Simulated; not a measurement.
# ZrPb3Ni2Mn2Ge2O6, a composed functional: a self-consistent calculation at fixed positions

Program: an electronic-structure code (development build), plane waves with its own PAW datasets. The cell is a stack of two films. It was generated, and needn't be a real material.

## Input

Lengths are in Å, energies in eV and positions fractional. Keys for the starting density, mixing and convergence are left out.

```yaml
crystal:
  lattice:
    - [5.470182, -0.046399, 0.025699]
    - [-2.692167, -5.22848, -0.017232]
    - [0.04611, 0.008502, 9.828585]
  atoms:
    - { symbol: Zr, position: [0.206477, 0.263828, 0.137733] }
    - { symbol: Pb, position: [0.222525, 0.737897, 0.386713] }
    - { symbol: Pb, position: [0.709249, 0.746694, 0.397315] }
    - { symbol: Pb, position: [0.719397, 0.261822, 0.389086] }
    - { symbol: Ni, position: [0.90437, 0.596749, 0.133279] }
    - { symbol: Ni, position: [0.551409, 0.921186, 0.13096] }
    - { symbol: Mn, position: [0.827704, 0.407453, 0.932856] }
    - { symbol: Mn, position: [0.212853, 0.149185, 0.833463] }
    - { symbol: Ge, position: [0.961986, 0.618433, 0.641679] }
    - { symbol: Ge, position: [0.508417, 0.736379, 0.737621] }
    - { symbol: O, position: [0.312626, 0.813319, 0.625603] }
    - { symbol: O, position: [0.905842, 0.874606, 0.698477] }
    - { symbol: O, position: [0.510642, 0.004042, 0.857452] }
    - { symbol: O, position: [0.085257, 0.47924, 0.763216] }
    - { symbol: O, position: [0.543954, 0.444118, 0.66085] }
    - { symbol: O, position: [0.58556, 0.590791, 0.899904] }
kpoints:
  mp_grid: { grid: [4, 4, 2], shift: [0.5, 0.0, 0.0] }
magnetization:
  spin_polarized: false
scf:
  occupations: { method: fermi_dirac }
  lower_state_search: "off"
hamiltonian:
  pseudopotentials: { kind: paw }
  xc: { exchange: b88, correlation: lda }
basis:
  ecutwfc: 420
```

## Result

- Free energy: -72131.1464 eV per cell, -4508.1966 eV per atom (its zero depends on the PAW datasets)
- Energy extrapolated to zero smearing: -72130.8298 eV per cell
- Valence electrons: 184
- k-points at the start of the run: 16
- Spin: not polarised

Electrons near each atom are the smooth valence density's integral over a sphere (radii in Å: Zr 1.40, Pb 1.40, Ni 1.38, Mn 1.40, Ge 1.40, O 0.95). The spheres may overlap, only waves up to 11 Å⁻¹ are summed, and the values aren't ionic charges.

| Atom | Electrons |
|---|---|
| Zr 1 | 9.67 |
| Pb 2 | 12.27 |
| Pb 3 | 12.26 |
| Pb 4 | 12.14 |
| Ni 5 | 17.42 |
| Ni 6 | 17.08 |
| Mn 7 | 14.30 |
| Mn 8 | 13.89 |
| Ge 9 | 14.76 |
| Ge 10 | 14.10 |
| O 11 | 5.94 |
| O 12 | 5.80 |
| O 13 | 5.57 |
| O 14 | 5.78 |
| O 15 | 5.64 |
| O 16 | 5.58 |

Long-wave Fourier components of the smooth valence density, as its integral over the cell times exp(-iG·r), in electrons:

| h k l | d, Å | Re | Im |
|---|---|---|---|
| 0 0 1 | 9.828 | 11.2 | 11.7 |
| 0 1 0 | 5.251 | -18.4 | 30.5 |
| 0 0 2 | 4.914 | -21.2 | -4.19 |
| 1 0 0 | 4.885 | -2.12 | 18.3 |
| 1 -1 0 | 4.818 | -23.3 | -11.3 |
| 0 1 -1 | 4.635 | 0.59 | -13.9 |
| 0 1 1 | 4.628 | 0.46 | -28.3 |
| 1 0 1 | 4.387 | 12.6 | 1.89 |
| 1 0 -1 | 4.361 | -14.5 | 2.96 |
| 1 -1 1 | 4.342 | 2.86 | 15.5 |
| 1 -1 -1 | 4.311 | -0.54 | -14.2 |
| 0 1 -2 | 3.591 | -29.2 | -14.9 |
| 0 1 2 | 3.585 | 18.2 | -5.15 |
| 1 0 2 | 3.477 | 2.73 | 4.97 |

This state isn't known to be the ground state.
